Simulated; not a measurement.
# Br6Au2Rb2, r2SCAN: a self-consistent calculation at fixed positions

Program: an electronic-structure code (development build), plane waves with its own PAW datasets. The cell is a slab in vacuum. It was generated, and needn't be a real material.

## Input

Lengths are in Å, energies in eV and positions fractional. Keys for the starting density, mixing and convergence are left out.

```yaml
crystal:
  lattice:
    - [11.048485, 0.0, 0.0]
    - [-0.037877, -7.264679, 0.0]
    - [0.0, 0.0, 20.24905983]
  atoms:
    - { symbol: Br, position: [0.011908, 0.143452, 0.58022743] }
    - { symbol: Br, position: [0.613588, 0.136765, 0.5133732] }
    - { symbol: Au, position: [0.097167, 0.890803, 0.44401253] }
    - { symbol: Rb, position: [0.852265, 0.405344, 0.44913311] }
    - { symbol: Rb, position: [0.342355, 0.36828, 0.44284151] }
    - { symbol: Au, position: [0.598642, 0.888783, 0.44331607] }
    - { symbol: Br, position: [0.307386, 0.917318, 0.46821766] }
    - { symbol: Br, position: [0.087576, 0.628557, 0.51746448] }
    - { symbol: Br, position: [0.884195, 0.858162, 0.41977258] }
    - { symbol: Br, position: [0.5387, 0.656626, 0.57547451] }
kpoints:
  mp_grid: { grid: [2, 3, 1], shift: [0.5, 0.0, 0.0] }
magnetization:
  spin_polarized: false
scf:
  occupations: { method: fermi_dirac, width: 0.0111 }
  lower_state_search: "off"
hamiltonian:
  pseudopotentials: { kind: paw }
  xc: r2scan
efield:
  axis: 3
  dipole_correction: true
basis:
  ecutwfc: 500
```

## Result

- Free energy: -49643.6336 eV per cell, -4964.3634 eV per atom (its zero depends on the PAW datasets)
- Energy extrapolated to zero smearing: -49643.6295 eV per cell
- Valence electrons: 98
- k-points at the start of the run: 3
- Spin: not polarised

Electrons near each atom are the smooth valence density's integral over a sphere (radii in Å: Br 1.40, Au 1.40, Rb 1.40). The spheres may overlap, only waves up to 11 Å⁻¹ are summed, and the values aren't ionic charges.

| Atom | Electrons |
|---|---|
| Br 1 | 5.89 |
| Br 2 | 6.16 |
| Au 3 | 17.91 |
| Rb 4 | 7.44 |
| Rb 5 | 7.43 |
| Au 6 | 17.75 |
| Br 7 | 6.13 |
| Br 8 | 6.07 |
| Br 9 | 6.14 |
| Br 10 | 5.91 |

Long-wave Fourier components of the smooth valence density, as its integral over the cell times exp(-iG·r), in electrons:

| h k l | d, Å | Re | Im |
|---|---|---|---|
| 0 0 1 | 20.249 | -90.3 | -15.3 |
| 1 0 0 | 11.048 | 3.98 | 0.11 |
| 0 0 2 | 10.124 | 69.8 | 28.1 |
| 1 0 1 | 9.699 | -3.04 | -1.09 |
| 1 0 -1 | 9.699 | -3.43 | 1.79 |
| 1 0 2 | 7.464 | 1.30 | 0.85 |
| 1 0 -2 | 7.464 | 1.42 | -3.82 |
| 0 1 0 | 7.265 | 24.9 | 20.3 |
| 0 1 1 | 6.838 | -15.6 | -27.0 |
| 0 1 -1 | 6.838 | -30.0 | -10.3 |
| 0 0 3 | 6.750 | -42.2 | -36.2 |
| 1 -1 0 | 6.085 | -1.18 | 0.27 |
| 1 1 0 | 6.056 | 2.52 | 0.91 |
| 0 1 2 | 5.902 | 4.70 | 28.9 |

This state isn't known to be the ground state.
